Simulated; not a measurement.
# SrF3Co, HSE06: a self-consistent calculation at fixed positions

Program: an electronic-structure code (development build), plane waves with its own PAW datasets. The cell is a crystal's, with a point defect. It was generated, and needn't be a real material.

## Input

Lengths are in Å, energies in eV and positions fractional. Keys for the starting density, mixing and convergence are left out.

```yaml
crystal:
  lattice:
    - [3.997237, 0.01474, 0.000373]
    - [0.01474, 4.014968, 0.01091]
    - [0.000373, 0.01091, 4.025713]
  atoms:
    - { symbol: Sr, position: [0.931699, 0.014628, 0.018965] }
    - { symbol: F, position: [0.970198, 0.579524, 0.516164] }
    - { symbol: F, position: [0.524482, 0.018952, 0.483209] }
    - { symbol: F, position: [0.479909, 0.500764, 0.004279] }
    - { symbol: Co, position: [0.487967, 0.473131, 0.470986], spin: 3.0 }
kpoints:
  mp_grid: { grid: [5, 5, 5], shift: [0, 0, 0] }
magnetization:
  spin_polarized: true
scf:
  occupations: { method: gaussian, width: 0.0314 }
hamiltonian:
  pseudopotentials: { kind: paw }
  xc: hse06
basis:
  ecutwfc: 420
```

## Result

- Free energy: -11099.5249 eV per cell, -2219.9050 eV per atom (its zero depends on the PAW datasets)
- Energy extrapolated to zero smearing: -11099.5249 eV per cell
- Valence electrons: 48
- k-points at the start of the run: 63
- Spin: collinear
- Total spin moment of the cell: about 2.0 μB

Electrons near each atom are the smooth valence density's integral over a sphere (radii in Å: Sr 1.40, F 0.96, Co 1.39). The spheres may overlap, only waves up to 11 Å⁻¹ are summed, and the values aren't ionic charges. The spin moments are the program's own, from other spheres that don't overlap.

| Atom | Electrons | Spin moment, μB |
|---|---|---|
| Sr 1 | 7.94 | -0.01 |
| F 2 | 6.78 | 0.04 |
| F 3 | 6.82 | 0.02 |
| F 4 | 6.80 | 0.03 |
| Co 5 | 17.27 | 1.72 |

Long-wave Fourier components of the smooth valence density, as its integral over the cell times exp(-iG·r), in electrons:

| h k l | d, Å | Re | Im |
|---|---|---|---|
| 0 0 1 | 4.026 | -14.2 | -3.52 |
| 0 1 0 | 4.015 | -13.5 | -0.69 |
| 1 0 0 | 3.997 | -14.9 | 2.80 |
| 0 1 1 | 2.850 | 9.56 | 0.55 |
| 1 1 0 | 2.843 | 11.2 | 8.25 |
| 1 0 1 | 2.837 | 10.8 | 3.25 |
| 1 0 -1 | 2.836 | 10.7 | -2.79 |
| 0 1 -1 | 2.835 | 11.1 | -1.04 |
| 1 -1 0 | 2.822 | 11.9 | -1.52 |
| 1 1 1 | 2.327 | 6.64 | -6.10 |
| 1 1 -1 | 2.318 | 5.39 | -1.30 |
| 1 -1 -1 | 2.315 | 4.47 | 8.27 |
| 1 -1 1 | 2.307 | 5.09 | 3.64 |
| 0 0 2 | 2.013 | 23.3 | 2.79 |

This state isn't known to be the ground state. A hybrid can settle in a wrong state on a partly filled d or f shell, so these values are doubtful.
